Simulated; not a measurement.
# Sm2Si4Cr4, PBE +U: a self-consistent calculation at fixed positions

Program: an electronic-structure code (development build), plane waves with its own PAW datasets. The cell is a known structure type with other elements put in, at an estimated volume. It was generated, and needn't be a real material.

## Input

Lengths are in Å, energies in eV and positions fractional. Keys for the starting density, mixing and convergence are left out.

```yaml
crystal:
  lattice:
    - [4.10551546, 4.10551546, 0.0]
    - [6.15827269, 2.05275723, -4.77880046]
    - [2.05275723, 6.15827269, -4.77880046]
  atoms:
    - { symbol: Sm, position: [0.0, 0.0, 0.0], spin: 5.0 }
    - { symbol: Sm, position: [0.5, 0.5, 0.5], spin: 5.0 }
    - { symbol: Si, position: [0.246, 0.127, 0.127] }
    - { symbol: Si, position: [0.746, 0.627, 0.627] }
    - { symbol: Si, position: [0.254, 0.373, 0.373] }
    - { symbol: Si, position: [0.754, 0.873, 0.873] }
    - { symbol: Cr, position: [0.25, 0.0, 0.5], spin: 3.0 }
    - { symbol: Cr, position: [0.75, 0.5, 0.0], spin: 3.0 }
    - { symbol: Cr, position: [0.25, 0.5, 0.0], spin: 3.0 }
    - { symbol: Cr, position: [0.75, 0.0, 0.5], spin: 3.0 }
kpoints:
  mp_grid: { grid: [5, 4, 4], shift: [0.0, 0.0, 0.0] }
magnetization:
  spin_polarized: true
scf:
  occupations: { method: gaussian, width: 0.2058 }
hamiltonian:
  pseudopotentials: { kind: paw }
  xc: pbe
  hubbard: { projectors: atomic, sites: [{ species: Cr, l: d, u_eff: 6.3 }] }
basis:
  ecutwfc: 420
```

## Result

- Free energy: -32529.2095 eV per cell, -3252.9210 eV per atom (its zero depends on the PAW datasets)
- Energy extrapolated to zero smearing: -32529.0394 eV per cell
- Valence electrons: 104
- k-points at the start of the run: 42 (the crystal's symmetry wasn't imposed)
- Spin: collinear
- Total spin moment of the cell: about 0.0 μB

Electrons near each atom are the smooth valence density's integral over a sphere (radii in Å: Sm 1.40, Si 1.40, Cr 1.40). The spheres may overlap, only waves up to 11 Å⁻¹ are summed, and the values aren't ionic charges. The spin moments are the program's own, from other spheres that don't overlap.

| Atom | Electrons | Spin moment, μB |
|---|---|---|
| Sm 1 | 13.85 | -5.46 |
| Sm 2 | 13.85 | 5.46 |
| Si 3 | 3.85 | 0.00 |
| Si 4 | 3.85 | 0.00 |
| Si 5 | 3.85 | 0.00 |
| Si 6 | 3.85 | 0.00 |
| Cr 7 | 13.70 | 3.49 |
| Cr 8 | 13.70 | 3.49 |
| Cr 9 | 13.70 | -3.49 |
| Cr 10 | 13.70 | -3.49 |

Long-wave Fourier components of the smooth valence density, as its integral over the cell times exp(-iG·r), in electrons:

| h k l | d, Å | Re | Im |
|---|---|---|---|
| 0 1 1 | 4.779 | -22.8 | 0.00 |
| 1 1 0 | 3.772 | 15.9 | 0.00 |
| 1 0 1 | 3.772 | 15.9 | 0.00 |
| 1 2 1 | 3.772 | 15.9 | 0.00 |
| 1 1 2 | 3.772 | 15.9 | 0.00 |
| 0 1 -1 | 2.903 | -16.1 | 0.00 |
| 2 2 2 | 2.903 | -16.1 | 0.00 |
| 1 -1 0 | 2.517 | 16.1 | 0.00 |
| 1 0 -1 | 2.517 | 16.1 | 0.00 |
| 1 3 2 | 2.517 | 16.1 | 0.00 |
| 1 2 3 | 2.517 | 16.1 | 0.00 |
| 2 2 3 | 2.506 | 0.00 | -0.02 |
| 2 3 2 | 2.506 | 0.00 | 0.02 |
| 2 1 1 | 2.481 | 46.7 | 0.00 |

This state isn't known to be the ground state. An open f shell has many self-consistent states, and a run often ends in a higher one.
